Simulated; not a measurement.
# ZnCN2, r2SCAN: a self-consistent calculation at fixed positions

Program: an electronic-structure code (development build), plane waves with its own PAW datasets. The cell is a known structure type with other elements put in, at an estimated volume. It was generated, and needn't be a real material.

## Input

Lengths are in Å, energies in eV and positions fractional. Keys for the starting density, mixing and convergence are left out.

```yaml
crystal:
  lattice:
    - [3.372496, 0.0, 0.0]
    - [-1.686248, 2.920674, 0.0]
    - [-1.686248, 0.973558, 4.802485]
  atoms:
    - { symbol: Zn, position: [0.0, 0.0, 0.0001] }
    - { symbol: C, position: [0.5, 0.5, 0.5] }
    - { symbol: "N", position: [0.5855, 0.4145, 0.7565] }
    - { symbol: "N", position: [0.4145, 0.5855, 0.2435] }
kpoints:
  mp_grid: { grid: [6, 6, 4], shift: [0.0, 0.0, 0.0] }
magnetization:
  spin_polarized: false
scf:
  occupations: { method: fermi_dirac }
  lower_state_search: "off"
hamiltonian:
  pseudopotentials: { kind: paw }
  xc: r2scan
basis:
  ecutwfc: 500
```

## Result

- Free energy: -4347.1696 eV per cell, -1086.7924 eV per atom (its zero depends on the PAW datasets)
- Energy extrapolated to zero smearing: -4347.1696 eV per cell
- Valence electrons: 26
- k-points at the start of the run: 47
- Spin: not polarised

Electrons near each atom are the smooth valence density's integral over a sphere (radii in Å: Zn 1.40, C 1.06, N 1.02). The spheres may overlap, only waves up to 11 Å⁻¹ are summed, and the values aren't ionic charges.

| Atom | Electrons |
|---|---|
| Zn 1 | 11.02 |
| C 2 | 5.19 |
| N 3 | 5.35 |
| N 4 | 5.35 |

Long-wave Fourier components of the smooth valence density, as the integral over the cell of the density times exp(-iG·r), in electrons:

| h k l | d, Å | Re | Im |
|---|---|---|---|
| 0 0 1 | 4.803 | 7.45 | -0.01 |
| 1 0 0 | 2.862 | 0.47 | 0.00 |
| 0 1 0 | 2.862 | 0.47 | 0.00 |
| 1 -1 -1 | 2.862 | 0.47 | 0.01 |
| 0 1 1 | 2.707 | 12.8 | 0.00 |
| 1 0 -1 | 2.707 | 12.8 | 0.00 |
| 1 -1 0 | 2.707 | 12.8 | 0.00 |
| 0 0 2 | 2.401 | 3.36 | -0.01 |
| 1 0 1 | 2.269 | 5.77 | 0.00 |
| 0 1 -1 | 2.269 | 5.77 | 0.00 |
| 1 -1 -2 | 2.269 | 5.77 | 0.01 |
| 0 1 2 | 2.051 | 9.35 | -0.01 |
| 1 0 -2 | 2.051 | 9.35 | 0.01 |
| 1 -1 1 | 2.051 | 9.35 | 0.00 |

This state isn't known to be the ground state.
